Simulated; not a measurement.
# Co4La8, PBE: a self-consistent calculation at fixed positions

Program: an electronic-structure code (development build), plane waves with its own PAW datasets. The cell is a known structure type with other elements put in, at an estimated volume. It was generated, and needn't be a real material.

## Input

Lengths are in Å, energies in eV and positions fractional. Keys for the starting density, mixing and convergence are left out.

```yaml
crystal:
  lattice:
    - [6.25877403, 0.0, 0.0]
    - [0.0, 6.25877403, 0.0]
    - [0.0, 0.0, 8.4828719]
  atoms:
    - { symbol: Co, position: [0.0, 0.0, 0.0] }
    - { symbol: Co, position: [0.0, 0.0, 0.5] }
    - { symbol: Co, position: [0.5, 0.5, 0.25] }
    - { symbol: Co, position: [0.5, 0.5, 0.75] }
    - { symbol: La, position: [0.30341, 0.30341, 0.0] }
    - { symbol: La, position: [0.30341, 0.30341, 0.5] }
    - { symbol: La, position: [0.19659, 0.80341, 0.25] }
    - { symbol: La, position: [0.19659, 0.80341, 0.75] }
    - { symbol: La, position: [0.69659, 0.69659, 0.0] }
    - { symbol: La, position: [0.69659, 0.69659, 0.5] }
    - { symbol: La, position: [0.80341, 0.19659, 0.25] }
    - { symbol: La, position: [0.80341, 0.19659, 0.75] }
kpoints:
  mp_grid: { grid: [3, 3, 2], shift: [0.5, 0.5, 0.5] }
magnetization:
  spin_polarized: true
  magnetic_field: 178.25
scf:
  occupations: { method: fermi_dirac }
hamiltonian:
  pseudopotentials: { kind: paw }
  xc: pbe
basis:
  ecutwfc: 420
```

## Result

- Free energy: -70506.0304 eV per cell, -5875.5025 eV per atom (its zero depends on the PAW datasets)
- Energy extrapolated to zero smearing: -70505.7849 eV per cell
- Valence electrons: 156
- k-points at the start of the run: 3
- Spin: collinear
- Total spin moment of the cell: about 0.4 μB

Electrons near each atom are the smooth valence density's integral over a sphere (radii in Å: Co 1.39, La 1.40). The spheres may overlap, only waves up to 11 Å⁻¹ are summed, and the values aren't ionic charges. The spin moments are the program's own, from other spheres that don't overlap.

| Atom | Electrons | Spin moment, μB |
|---|---|---|
| Co 1 | 16.96 | 0.01 |
| Co 2 | 16.96 | 0.01 |
| Co 3 | 16.96 | 0.01 |
| Co 4 | 16.96 | 0.01 |
| La 5 | 8.38 | 0.01 |
| La 6 | 8.38 | 0.01 |
| La 7 | 8.38 | 0.01 |
| La 8 | 8.38 | 0.01 |
| La 9 | 8.38 | 0.01 |
| La 10 | 8.38 | 0.01 |
| La 11 | 8.38 | 0.01 |
| La 12 | 8.38 | 0.01 |

Long-wave Fourier components of the smooth valence density, as its integral over the cell times exp(-iG·r), in electrons:

| h k l | d, Å | Re | Im |
|---|---|---|---|
| 1 1 0 | 4.426 | 65.1 | 0.00 |
| 1 -1 0 | 4.426 | 65.1 | 0.00 |
| 0 1 2 | 3.511 | 41.3 | 0.00 |
| 0 1 -2 | 3.511 | 41.3 | 0.00 |
| 1 0 2 | 3.511 | 41.3 | 0.00 |
| 1 0 -2 | 3.511 | 41.3 | 0.00 |
| 0 2 0 | 3.129 | 24.9 | 0.00 |
| 2 0 0 | 3.129 | 24.9 | 0.00 |
| 1 1 2 | 3.062 | -29.6 | 0.00 |
| 1 1 -2 | 3.062 | -29.6 | 0.00 |
| 1 -1 2 | 3.062 | 29.6 | 0.00 |
| 1 -1 -2 | 3.062 | 29.6 | 0.00 |
| 1 2 0 | 2.799 | 16.7 | 0.00 |
| 1 -2 0 | 2.799 | -16.7 | 0.00 |

This state isn't known to be the ground state.
